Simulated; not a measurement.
# F16Na3Au4, r2SCAN: a self-consistent calculation at fixed positions

Program: an electronic-structure code (development build), plane waves with its own PAW datasets. The cell is a crystal's, with a point defect. It was generated, and needn't be a real material.

## Input

Lengths are in Å, energies in eV and positions fractional. Keys for the starting density, mixing and convergence are left out.

```yaml
crystal:
  lattice:
    - [-2.841836, 2.840105, 5.019733]
    - [5.523137, -0.011438, -0.080162]
    - [2.818959, 8.525531, -5.034837]
  atoms:
    - { symbol: F, position: [0.045718, 0.318136, 0.78676] }
    - { symbol: F, position: [0.530246, 0.299886, 0.272463] }
    - { symbol: F, position: [0.29887, 0.462338, 0.028881] }
    - { symbol: F, position: [0.778146, 0.454422, 0.514084] }
    - { symbol: F, position: [0.364488, 0.973545, 0.098984] }
    - { symbol: F, position: [0.845317, 0.928541, 0.609382] }
    - { symbol: F, position: [0.088399, 0.781952, 0.848576] }
    - { symbol: F, position: [0.611869, 0.836187, 0.350603] }
    - { symbol: F, position: [0.218188, 0.537179, 0.471904] }
    - { symbol: F, position: [0.734629, 0.54754, 0.974473] }
    - { symbol: F, position: [0.442939, 0.673566, 0.727717] }
    - { symbol: F, position: [0.97157, 0.700529, 0.227027] }
    - { symbol: F, position: [0.402536, 0.190927, 0.655311] }
    - { symbol: F, position: [0.899515, 0.211645, 0.151518] }
    - { symbol: F, position: [0.142608, 0.047538, 0.392004] }
    - { symbol: F, position: [0.652484, 0.090633, 0.887647] }
    - { symbol: Na, position: [0.397898, 0.258408, 0.872728] }
    - { symbol: Na, position: [0.899339, 0.260954, 0.370611] }
    - { symbol: Na, position: [0.626019, 0.763123, 0.126822] }
    - { symbol: Au, position: [0.271616, 0.012002, 0.236401] }
    - { symbol: Au, position: [0.737489, 0.998861, 0.758137] }
    - { symbol: Au, position: [0.998876, 0.511111, 0.988407] }
    - { symbol: Au, position: [0.497098, 0.478349, 0.50276] }
kpoints:
  mp_grid: { grid: [3, 4, 2], shift: [0.5, 0.0, 0.5] }
magnetization:
  spin_polarized: false
scf:
  occupations: { method: fermi_dirac, width: 0.0501 }
  lower_state_search: "off"
hamiltonian:
  pseudopotentials: { kind: paw }
  xc: r2scan
basis:
  ecutwfc: 500
```

## Result

- Free energy: -70064.9313 eV per cell, -3046.3014 eV per atom (its zero depends on the PAW datasets)
- Energy extrapolated to zero smearing: -70064.8835 eV per cell
- Valence electrons: 215
- k-points at the start of the run: 12
- Spin: not polarised

Electrons near each atom are the smooth valence density's integral over a sphere (radii in Å: F 0.96, Na 1.40, Au 1.40). The spheres may overlap, only waves up to 11 Å⁻¹ are summed, and the values aren't ionic charges.

| Atom | Electrons |
|---|---|
| F 1 | 6.66 |
| F 2 | 6.83 |
| F 3 | 6.71 |
| F 4 | 6.73 |
| F 5 | 6.93 |
| F 6 | 6.67 |
| F 7 | 6.91 |
| F 8 | 6.70 |
| F 9 | 6.70 |
| F 10 | 6.83 |
| F 11 | 6.67 |
| F 12 | 6.74 |
| F 13 | 6.76 |
| F 14 | 6.75 |
| F 15 | 6.68 |
| F 16 | 6.86 |
| Na 17 | 8.39 |
| Na 18 | 8.38 |
| Na 19 | 8.29 |
| Au 20 | 18.99 |
| Au 21 | 18.31 |
| Au 22 | 19.00 |
| Au 23 | 18.35 |

Long-wave Fourier components of the smooth valence density, as its integral over the cell times exp(-iG·r), in electrons:

| h k l | d, Å | Re | Im |
|---|---|---|---|
| 0 0 1 | 9.885 | 9.09 | -4.73 |
| 1 0 0 | 5.728 | -8.59 | 5.62 |
| 1 0 -1 | 4.982 | 34.7 | 0.75 |
| 0 0 2 | 4.942 | -3.37 | 10.6 |
| 1 0 1 | 4.930 | -0.80 | -6.41 |
| 1 -1 -1 | 4.891 | -3.14 | -7.61 |
| 1 -1 0 | 4.855 | 0.82 | 0.64 |
| 0 1 1 | 4.781 | 3.74 | 2.27 |
| 0 1 0 | 4.770 | -2.42 | -11.6 |
| 1 -1 -2 | 4.027 | 0.91 | 5.76 |
| 1 -1 1 | 3.968 | -52.6 | -2.72 |
| 0 1 2 | 3.952 | -52.2 | -3.92 |
| 0 1 -1 | 3.934 | -2.40 | 9.43 |
| 1 0 -2 | 3.764 | 1.81 | -9.57 |

This state isn't known to be the ground state.
